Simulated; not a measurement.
# I4Nb4Se4, PBE: a self-consistent calculation at fixed positions

Program: an electronic-structure code (development build), plane waves with its own PAW datasets. The cell is disordered. It was generated, and needn't be a real material.

## Input

Lengths are in Å, energies in eV and positions fractional. Keys for the starting density, mixing and convergence are left out.

```yaml
crystal:
  lattice:
    - [7.177171, -0.593357, -0.161497]
    - [0.481462, 7.264878, -1.421438]
    - [0.163254, 0.489278, 6.769713]
  atoms:
    - { symbol: I, position: [0.240323, 0.782626, 0.841822] }
    - { symbol: I, position: [0.562293, 0.067064, 0.356331] }
    - { symbol: I, position: [0.24111, 0.793128, 0.390712] }
    - { symbol: I, position: [0.639414, 0.925593, 0.924653] }
    - { symbol: Nb, position: [0.71395, 0.688736, 0.500741] }
    - { symbol: Nb, position: [0.963913, 0.546424, 0.086257] }
    - { symbol: Nb, position: [0.654692, 0.323118, 0.761844] }
    - { symbol: Nb, position: [0.008679, 0.13674, 0.264002] }
    - { symbol: Se, position: [0.960914, 0.023191, 0.689664] }
    - { symbol: Se, position: [0.496397, 0.601369, 0.098729] }
    - { symbol: Se, position: [0.270788, 0.185965, 0.905304] }
    - { symbol: Se, position: [0.249831, 0.415007, 0.596812] }
kpoints:
  mp_grid: { grid: [3, 3, 3], shift: [0.0, 0.5, 0.5] }
magnetization:
  spin_polarized: false
scf:
  occupations: { method: cold, width: 0.1345 }
  lower_state_search: "off"
hamiltonian:
  pseudopotentials: { kind: paw }
  xc: pbe
basis:
  ecutwfc: 420
```

## Result

- Free energy: -70123.3914 eV per cell, -5843.6160 eV per atom (its zero depends on the PAW datasets)
- Energy extrapolated to zero smearing: -70123.3991 eV per cell
- Valence electrons: 184
- k-points at the start of the run: 14
- Spin: not polarised

Electrons near each atom are the smooth valence density's integral over a sphere (radii in Å: I 1.40, Nb 1.40, Se 1.40). The spheres may overlap, only waves up to 11 Å⁻¹ are summed, and the values aren't ionic charges.

| Atom | Electrons |
|---|---|
| I 1 | 15.07 |
| I 2 | 15.06 |
| I 3 | 15.06 |
| I 4 | 15.03 |
| Nb 5 | 10.80 |
| Nb 6 | 10.79 |
| Nb 7 | 10.80 |
| Nb 8 | 10.78 |
| Se 9 | 14.81 |
| Se 10 | 14.79 |
| Se 11 | 14.75 |
| Se 12 | 14.68 |

Long-wave Fourier components of the smooth valence density, as its integral over the cell times exp(-iG·r), in electrons:

| h k l | d, Å | Re | Im |
|---|---|---|---|
| 0 1 0 | 7.365 | 17.7 | 10.8 |
| 1 0 0 | 7.203 | -11.0 | -16.7 |
| 0 0 1 | 6.741 | 5.46 | 14.1 |
| 0 1 -1 | 5.296 | -13.9 | -3.08 |
| 1 -1 0 | 5.182 | 2.14 | 15.4 |
| 1 1 0 | 5.118 | 7.49 | 0.49 |
| 1 0 -1 | 4.936 | -15.2 | -4.40 |
| 1 0 1 | 4.908 | -1.81 | 5.93 |
| 0 1 1 | 4.702 | 6.88 | 7.17 |
| 1 -1 1 | 4.276 | 2.75 | 13.8 |
| 1 1 -1 | 4.258 | 4.22 | -19.8 |
| 1 -1 -1 | 3.959 | -3.75 | -15.3 |
| 1 1 1 | 3.916 | -21.1 | -5.31 |
| 0 2 0 | 3.683 | 1.47 | -13.3 |

This state isn't known to be the ground state.
